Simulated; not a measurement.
# BaSm2Ge2, PBE: a self-consistent calculation at fixed positions

Program: an electronic-structure code (development build), plane waves with its own PAW datasets. The cell is a known structure type with other elements put in, then strained and with its atoms displaced. It was generated, and needn't be a real material.

## Input

Lengths are in Å, energies in eV and positions fractional. Keys for the starting density, mixing and convergence are left out.

```yaml
crystal:
  lattice:
    - [-0.055848, 4.782033, 0.041536]
    - [4.872887, -0.055848, -0.199193]
    - [2.671238, 2.30831, -6.705838]
  atoms:
    - { symbol: Ba, position: [0.975677, 0.952365, 0.044413] }
    - { symbol: Sm, position: [0.762131, 0.274817, 0.465033] }
    - { symbol: Sm, position: [0.278735, 0.726145, 0.500613] }
    - { symbol: Ge, position: [0.351182, 0.360806, 0.308911] }
    - { symbol: Ge, position: [0.638687, 0.673962, 0.701402] }
kpoints:
  mp_grid: { grid: [4, 4, 3], shift: [0.5, 0.0, 0.0] }
magnetization:
  spin_polarized: false
scf:
  occupations: { method: fermi_dirac }
  lower_state_search: "off"
hamiltonian:
  pseudopotentials: { kind: paw }
  xc: pbe
basis:
  ecutwfc: 420
```

## Result

- Free energy: -31020.2570 eV per cell, -6204.0514 eV per atom (its zero depends on the PAW datasets)
- Energy extrapolated to zero smearing: -31019.5605 eV per cell
- Valence electrons: 70
- k-points at the start of the run: 24
- Spin: not polarised

Electrons near each atom are the smooth valence density's integral over a sphere (radii in Å: Ba 1.40, Sm 1.40, Ge 1.40). The spheres may overlap, only waves up to 11 Å⁻¹ are summed, and the values aren't ionic charges.

| Atom | Electrons |
|---|---|
| Ba 1 | 7.34 |
| Sm 2 | 14.03 |
| Sm 3 | 13.97 |
| Ge 4 | 13.27 |
| Ge 5 | 13.05 |

Long-wave Fourier components of the smooth valence density, as its integral over the cell times exp(-iG·r), in electrons:

| h k l | d, Å | Re | Im |
|---|---|---|---|
| 0 0 1 | 6.610 | -28.4 | -4.79 |
| 0 1 1 | 4.685 | -7.20 | 2.30 |
| 1 0 0 | 4.518 | -10.0 | 0.57 |
| 1 0 1 | 4.473 | -2.93 | -0.81 |
| 0 1 0 | 4.448 | -10.9 | 3.14 |
| 1 -1 0 | 3.447 | 5.94 | 4.71 |
| 0 1 2 | 3.403 | 25.0 | -4.29 |
| 1 1 1 | 3.371 | 5.46 | -1.09 |
| 0 0 2 | 3.305 | 5.45 | 3.01 |
| 1 0 -1 | 3.266 | 21.8 | 3.13 |
| 1 0 2 | 3.215 | 18.2 | -2.54 |
| 1 -1 -1 | 3.145 | 16.1 | -4.56 |
| 0 1 -1 | 3.142 | 27.1 | -0.15 |
| 1 1 2 | 3.059 | 14.0 | 2.05 |

This state isn't known to be the ground state.
